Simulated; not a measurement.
# Si4Ru4Eu2, PBE +U: a self-consistent calculation at fixed positions

Program: an electronic-structure code (development build), plane waves with its own PAW datasets. The cell is a known structure type with other elements put in, at an estimated volume. It was generated, and needn't be a real material.

## Input

Lengths are in Å, energies in eV and positions fractional. Keys for the starting density, mixing and convergence are left out.

```yaml
crystal:
  lattice:
    - [4.3838378, 4.3838378, 0.0]
    - [-4.3838378, 4.3838378, 0.0]
    - [2.1919189, 2.1919189, -5.05847822]
  atoms:
    - { symbol: Si, position: [0.378, 0.0, 0.244] }
    - { symbol: Si, position: [0.878, 0.5, 0.244] }
    - { symbol: Si, position: [0.122, 0.5, 0.756] }
    - { symbol: Si, position: [0.622, 0.0, 0.756] }
    - { symbol: Ru, position: [0.0, 0.75, 0.5] }
    - { symbol: Ru, position: [0.5, 0.25, 0.5] }
    - { symbol: Ru, position: [0.0, 0.25, 0.5] }
    - { symbol: Ru, position: [0.5, 0.75, 0.5] }
    - { symbol: Eu, position: [0.0, 0.0, 0.0] }
    - { symbol: Eu, position: [0.5, 0.5, 0.0] }
kpoints:
  mp_grid: { grid: [4, 3, 4], shift: [0.0, 0.5, 0.0] }
magnetization:
  spin_polarized: true
  magnetic_field: 85.97
scf:
  occupations: { method: fermi_dirac }
hamiltonian:
  pseudopotentials: { kind: paw }
  xc: pbe
  hubbard: { projectors: atomic, sites: [{ species: Ru, l: d, u_eff: 2.66 }] }
basis:
  ecutwfc: 420
```

## Result

- Free energy: -43589.8704 eV per cell, -4358.9870 eV per atom (its zero depends on the PAW datasets)
- Energy extrapolated to zero smearing: -43589.6735 eV per cell
- Valence electrons: 114
- k-points at the start of the run: 26 (the crystal's symmetry wasn't imposed)
- Spin: collinear
- Total spin moment of the cell: about 13.7 μB

Electrons near each atom are the smooth valence density's integral over a sphere (radii in Å: Si 1.40, Ru 1.40, Eu 1.40). The spheres may overlap, only waves up to 11 Å⁻¹ are summed, and the values aren't ionic charges. The spin moments are the program's own, from other spheres that don't overlap.

| Atom | Electrons | Spin moment, μB |
|---|---|---|
| Si 1 | 3.47 | 0.00 |
| Si 2 | 3.47 | 0.00 |
| Si 3 | 3.47 | 0.00 |
| Si 4 | 3.47 | 0.00 |
| Ru 5 | 15.13 | 0.00 |
| Ru 6 | 15.13 | 0.00 |
| Ru 7 | 15.13 | 0.00 |
| Ru 8 | 15.13 | 0.00 |
| Eu 9 | 14.70 | 6.65 |
| Eu 10 | 14.70 | 6.65 |

Long-wave Fourier components of the smooth valence density, as its integral over the cell times exp(-iG·r), in electrons:

| h k l | d, Å | Re | Im |
|---|---|---|---|
| 0 0 1 | 5.059 | -26.2 | 0.00 |
| 1 1 0 | 4.022 | 18.3 | 0.00 |
| 1 1 1 | 4.022 | 18.3 | 0.00 |
| 1 -1 0 | 4.022 | 18.3 | 0.00 |
| 1 -1 1 | 4.022 | 18.3 | 0.00 |
| 0 2 0 | 3.100 | -15.5 | 0.00 |
| 2 0 1 | 3.100 | -15.4 | 0.00 |
| 1 1 2 | 2.673 | 19.2 | 0.00 |
| 1 1 -1 | 2.673 | 19.2 | 0.00 |
| 1 -1 2 | 2.673 | 19.2 | 0.00 |
| 1 -1 -1 | 2.673 | 19.2 | 0.00 |
| 0 2 1 | 2.643 | 51.2 | 0.00 |
| 0 2 -1 | 2.643 | 51.2 | 0.00 |
| 2 0 0 | 2.643 | 51.2 | 0.00 |

This state isn't known to be the ground state.
